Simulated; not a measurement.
# V2Ti4O8, revPBE: a self-consistent calculation at fixed positions

Program: an electronic-structure code (development build), plane waves with its own PAW datasets. The cell is a known structure type with other elements put in, at an estimated volume. It was generated, and needn't be a real material.

## Input

Lengths are in Å, energies in eV and positions fractional. Keys for the starting density, mixing and convergence are left out.

```yaml
crystal:
  lattice:
    - [0.0, 4.19122665, 4.19122665]
    - [4.19122665, 0.0, 4.19122665]
    - [4.19122665, 4.19122665, 0.0]
  atoms:
    - { symbol: V, position: [0.125, 0.125, 0.125] }
    - { symbol: V, position: [0.875, 0.875, 0.875] }
    - { symbol: Ti, position: [0.5, 0.5, 0.5] }
    - { symbol: Ti, position: [0.0, 0.5, 0.5] }
    - { symbol: Ti, position: [0.5, 0.5, 0.0] }
    - { symbol: Ti, position: [0.5, 0.0, 0.5] }
    - { symbol: O, position: [0.2622, 0.2622, 0.2622] }
    - { symbol: O, position: [0.2866, 0.7378, 0.7378] }
    - { symbol: O, position: [0.2622, 0.2622, 0.7134] }
    - { symbol: O, position: [0.7378, 0.2866, 0.7378] }
    - { symbol: O, position: [0.7134, 0.2622, 0.2622] }
    - { symbol: O, position: [0.7378, 0.7378, 0.7378] }
    - { symbol: O, position: [0.2622, 0.7134, 0.2622] }
    - { symbol: O, position: [0.7378, 0.7378, 0.2866] }
kpoints:
  mp_grid: { grid: [4, 4, 4], shift: [0.0, 0.0, 0.0] }
magnetization:
  spin_polarized: false
scf:
  occupations: { method: fermi_dirac }
  lower_state_search: "off"
hamiltonian:
  pseudopotentials: { kind: paw }
  xc: revpbe
basis:
  ecutwfc: 420
```

## Result

- Free energy: -20403.8339 eV per cell, -1457.4167 eV per atom (its zero depends on the PAW datasets)
- Energy extrapolated to zero smearing: -20403.5379 eV per cell
- Valence electrons: 122
- k-points at the start of the run: 8
- Spin: not polarised

Electrons near each atom are the smooth valence density's integral over a sphere (radii in Å: V 1.40, Ti 1.40, O 0.95). The spheres may overlap, only waves up to 11 Å⁻¹ are summed, and the values aren't ionic charges.

| Atom | Electrons |
|---|---|
| V 1 | 12.54 |
| V 2 | 12.54 |
| Ti 3 | 11.96 |
| Ti 4 | 11.96 |
| Ti 5 | 11.96 |
| Ti 6 | 11.96 |
| O 7 | 5.82 |
| O 8 | 5.82 |
| O 9 | 5.82 |
| O 10 | 5.82 |
| O 11 | 5.82 |
| O 12 | 5.82 |
| O 13 | 5.82 |
| O 14 | 5.82 |

Long-wave Fourier components of the smooth valence density, as its integral over the cell times exp(-iG·r), in electrons:

| h k l | d, Å | Re | Im |
|---|---|---|---|
| 0 0 1 | 4.840 | -9.09 | 0.00 |
| 0 1 0 | 4.840 | -9.09 | 0.00 |
| 1 0 0 | 4.840 | -9.09 | 0.00 |
| 1 1 1 | 4.840 | 9.09 | 0.00 |
| 0 1 -1 | 2.964 | 17.4 | 0.00 |
| 1 0 -1 | 2.964 | 17.4 | 0.00 |
| 1 1 2 | 2.964 | -17.4 | 0.00 |
| 1 2 1 | 2.964 | -17.4 | 0.00 |
| 1 -1 0 | 2.964 | 17.4 | 0.00 |
| 2 1 1 | 2.964 | -17.4 | 0.00 |
| 0 1 2 | 2.527 | -21.8 | 0.00 |
| 0 2 1 | 2.527 | -21.8 | 0.00 |
| 1 0 2 | 2.527 | -21.8 | 0.00 |
| 1 1 -1 | 2.527 | 21.8 | 0.00 |

This state isn't known to be the ground state.
